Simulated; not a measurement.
# Br6Cs2B, PBE: a self-consistent calculation at fixed positions

Program: an electronic-structure code (development build), plane waves with its own PAW datasets. The cell is a known structure type with other elements put in, then strained and with its atoms displaced. It was generated, and needn't be a real material.

## Input

Lengths are in Å, energies in eV and positions fractional. Keys for the starting density, mixing and convergence are left out.

```yaml
crystal:
  lattice:
    - [-0.092907, 4.869038, 4.897364]
    - [5.018192, -0.231225, 5.035682]
    - [4.87345, 4.862613, -0.086483]
  atoms:
    - { symbol: Br, position: [0.222206, 0.276047, 0.752529] }
    - { symbol: Br, position: [0.754125, 0.770983, 0.239511] }
    - { symbol: Br, position: [0.748644, 0.227684, 0.237796] }
    - { symbol: Br, position: [0.237615, 0.76242, 0.734929] }
    - { symbol: Br, position: [0.25436, 0.772776, 0.209549] }
    - { symbol: Br, position: [0.763229, 0.232429, 0.770361] }
    - { symbol: Cs, position: [0.237, 0.282859, 0.232702] }
    - { symbol: Cs, position: [0.726929, 0.760409, 0.748129] }
    - { symbol: B, position: [0.010912, 0.007979, 0.003859] }
kpoints:
  mp_grid: { grid: [3, 3, 3], shift: [0.5, 0.5, 0.5] }
magnetization:
  spin_polarized: false
scf:
  occupations: { method: fermi_dirac }
  lower_state_search: "off"
hamiltonian:
  pseudopotentials: { kind: paw }
  xc: pbe
basis:
  ecutwfc: 420
```

## Result

- Free energy: -28201.8578 eV per cell, -3133.5398 eV per atom (its zero depends on the PAW datasets)
- Energy extrapolated to zero smearing: -28201.7420 eV per cell
- Valence electrons: 63
- k-points at the start of the run: 14
- Spin: not polarised

Electrons near each atom are the smooth valence density's integral over a sphere (radii in Å: Br 1.40, Cs 1.40, B 1.15). The spheres may overlap, only waves up to 11 Å⁻¹ are summed, and the values aren't ionic charges.

| Atom | Electrons |
|---|---|
| Br 1 | 6.03 |
| Br 2 | 6.02 |
| Br 3 | 6.06 |
| Br 4 | 6.00 |
| Br 5 | 6.07 |
| Br 6 | 6.02 |
| Cs 7 | 6.73 |
| Cs 8 | 6.73 |
| B 9 | 2.21 |

Long-wave Fourier components of the smooth valence density, as its integral over the cell times exp(-iG·r), in electrons:

| h k l | d, Å | Re | Im |
|---|---|---|---|
| 0 1 0 | 5.965 | 3.86 | 0.07 |
| 1 0 0 | 5.750 | 3.66 | -0.11 |
| 0 0 1 | 5.739 | 5.31 | 0.17 |
| 1 1 1 | 5.607 | 5.06 | -0.15 |
| 1 1 0 | 5.006 | 0.46 | 0.78 |
| 0 1 1 | 4.988 | 0.55 | -1.23 |
| 1 0 1 | 4.973 | 0.83 | 0.01 |
| 0 1 -1 | 3.610 | 2.30 | -0.14 |
| 1 -1 0 | 3.608 | 1.74 | 3.83 |
| 1 2 1 | 3.549 | 2.20 | -1.20 |
| 1 0 -1 | 3.518 | 1.78 | -0.53 |
| 2 1 1 | 3.452 | 1.70 | 2.51 |
| 1 1 2 | 3.441 | 2.32 | -1.79 |
| 1 -1 1 | 3.082 | 0.14 | 0.09 |

This state isn't known to be the ground state.
